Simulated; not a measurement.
# RbO2Pr, PBE: a self-consistent calculation at fixed positions

Program: an electronic-structure code (development build), plane waves with its own PAW datasets. The cell is a known structure type with other elements put in, at an estimated volume. It was generated, and needn't be a real material.

## Input

Lengths are in Å, energies in eV and positions fractional. Keys for the starting density, mixing and convergence are left out.

```yaml
crystal:
  lattice:
    - [1.87366, 3.245271, 0.0]
    - [-1.87366, 3.245271, 0.0]
    - [0.0, -2.163511, 6.399959]
  atoms:
    - { symbol: Rb, position: [0.0, 0.0, 0.0] }
    - { symbol: O, position: [0.23, 0.23, 0.69] }
    - { symbol: O, position: [0.77, 0.77, 0.31] }
    - { symbol: Pr, position: [0.5, 0.5, 0.5] }
kpoints:
  mp_grid: { grid: [6, 6, 3], shift: [0.0, 0.0, 0.5] }
magnetization:
  spin_polarized: false
scf:
  occupations: { method: cold, width: 0.0128 }
  lower_state_search: "off"
hamiltonian:
  pseudopotentials: { kind: paw }
  xc: pbe
basis:
  ecutwfc: 420
```

## Result

- Free energy: -11341.0575 eV per cell, -2835.2644 eV per atom (its zero depends on the PAW datasets)
- Energy extrapolated to zero smearing: -11341.0578 eV per cell
- Valence electrons: 34
- k-points at the start of the run: 34
- Spin: not polarised

Electrons near each atom are the smooth valence density's integral over a sphere (radii in Å: Rb 1.40, O 0.95, Pr 1.40). The spheres may overlap, only waves up to 11 Å⁻¹ are summed, and the values aren't ionic charges.

| Atom | Electrons |
|---|---|
| Rb 1 | 7.51 |
| O 2 | 5.59 |
| O 3 | 5.59 |
| Pr 4 | 10.41 |

Long-wave Fourier components of the smooth valence density, as its integral over the cell times exp(-iG·r), in electrons:

| h k l | d, Å | Re | Im |
|---|---|---|---|
| 0 0 1 | 6.400 | -7.42 | 0.00 |
| 0 0 2 | 3.200 | 3.72 | 0.00 |
| 1 0 0 | 3.200 | -0.36 | 0.00 |
| 0 1 0 | 3.200 | -0.36 | 0.00 |
| 1 1 -1 | 3.200 | -0.36 | 0.00 |
| 1 0 -1 | 3.074 | 1.12 | 0.00 |
| 0 1 -1 | 3.074 | 1.12 | 0.00 |
| 1 1 0 | 3.074 | 1.12 | 0.00 |
| 1 0 1 | 2.688 | 15.8 | 0.00 |
| 0 1 1 | 2.688 | 15.8 | 0.00 |
| 1 1 -2 | 2.688 | 15.8 | 0.00 |
| 1 0 -2 | 2.479 | 3.48 | 0.00 |
| 0 1 -2 | 2.479 | 3.48 | 0.00 |
| 1 1 1 | 2.479 | 3.48 | 0.00 |

This state isn't known to be the ground state.
